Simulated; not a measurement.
# InSiTe3, a composed functional: a self-consistent calculation at fixed positions

Program: an electronic-structure code (development build), plane waves with its own PAW datasets. The cell is a known structure type with other elements put in, at an estimated volume, with no exact symmetry. It was generated, and needn't be a real material.

## Input

Lengths are in Å, energies in eV and positions fractional. Keys for the starting density, mixing and convergence are left out.

```yaml
crystal:
  lattice:
    - [3.591675, 6.18243408, 0.08163655]
    - [-3.44678805, 6.09878367, 0.08356634]
    - [-0.00194701, 0.09617934, 7.25743556]
  atoms:
    - { symbol: In, position: [0.333242, 0.332946, 0.507151] }
    - { symbol: Si, position: [0.997717, 0.008028, 0.346641] }
    - { symbol: Te, position: [0.000286, 0.64986, 0.227669] }
    - { symbol: Te, position: [0.3382, 0.006727, 0.234048] }
    - { symbol: Te, position: [0.659533, 0.339844, 0.233668] }
kpoints:
  mp_grid: { grid: [3, 3, 3], shift: [0.5, 0.0, 0.0] }
magnetization:
  spin_polarized: false
scf:
  occupations: { method: fermi_dirac, width: 0.0833 }
  lower_state_search: "off"
hamiltonian:
  pseudopotentials: { kind: paw }
  xc: { exchange: { slater: 0.46, rpw86: 0.54 }, correlation: pbesol }
basis:
  ecutwfc: 420
```

## Result

- Free energy: -26926.3749 eV per cell, -5385.2750 eV per atom (its zero depends on the PAW datasets)
- Energy extrapolated to zero smearing: -26926.3155 eV per cell
- Valence electrons: 65
- k-points at the start of the run: 14
- Spin: not polarised

Electrons near each atom are the smooth valence density's integral over a sphere (radii in Å: In 1.40, Si 1.40, Te 1.40). The spheres may overlap, only waves up to 11 Å⁻¹ are summed, and the values aren't ionic charges.

| Atom | Electrons |
|---|---|
| In 1 | 11.32 |
| Si 2 | 3.10 |
| Te 3 | 13.97 |
| Te 4 | 14.01 |
| Te 5 | 14.03 |

Long-wave Fourier components of the smooth valence density, as the integral over the cell of the density times exp(-iG·r), in electrons:

| h k l | d, Å | Re | Im |
|---|---|---|---|
| 0 0 1 | 7.255 | -8.40 | -44.9 |
| 1 0 0 | 6.168 | -3.59 | -9.68 |
| 1 1 0 | 6.138 | -4.81 | 9.27 |
| 0 1 0 | 6.043 | -4.42 | -10.7 |
| 1 1 1 | 4.749 | 2.71 | -8.56 |
| 1 0 1 | 4.729 | 4.53 | 7.40 |
| 0 1 1 | 4.676 | 2.61 | 8.42 |
| 1 0 -1 | 4.671 | 3.90 | 9.87 |
| 1 1 -1 | 4.625 | 4.08 | -7.89 |
| 0 1 -1 | 4.612 | 4.02 | 9.52 |
| 0 0 2 | 3.628 | -23.6 | -6.50 |
| 2 1 0 | 3.574 | -6.29 | 27.5 |
| 1 -1 0 | 3.518 | -5.93 | -27.3 |
| 1 2 0 | 3.501 | -5.20 | -27.6 |

This state isn't known to be the ground state.
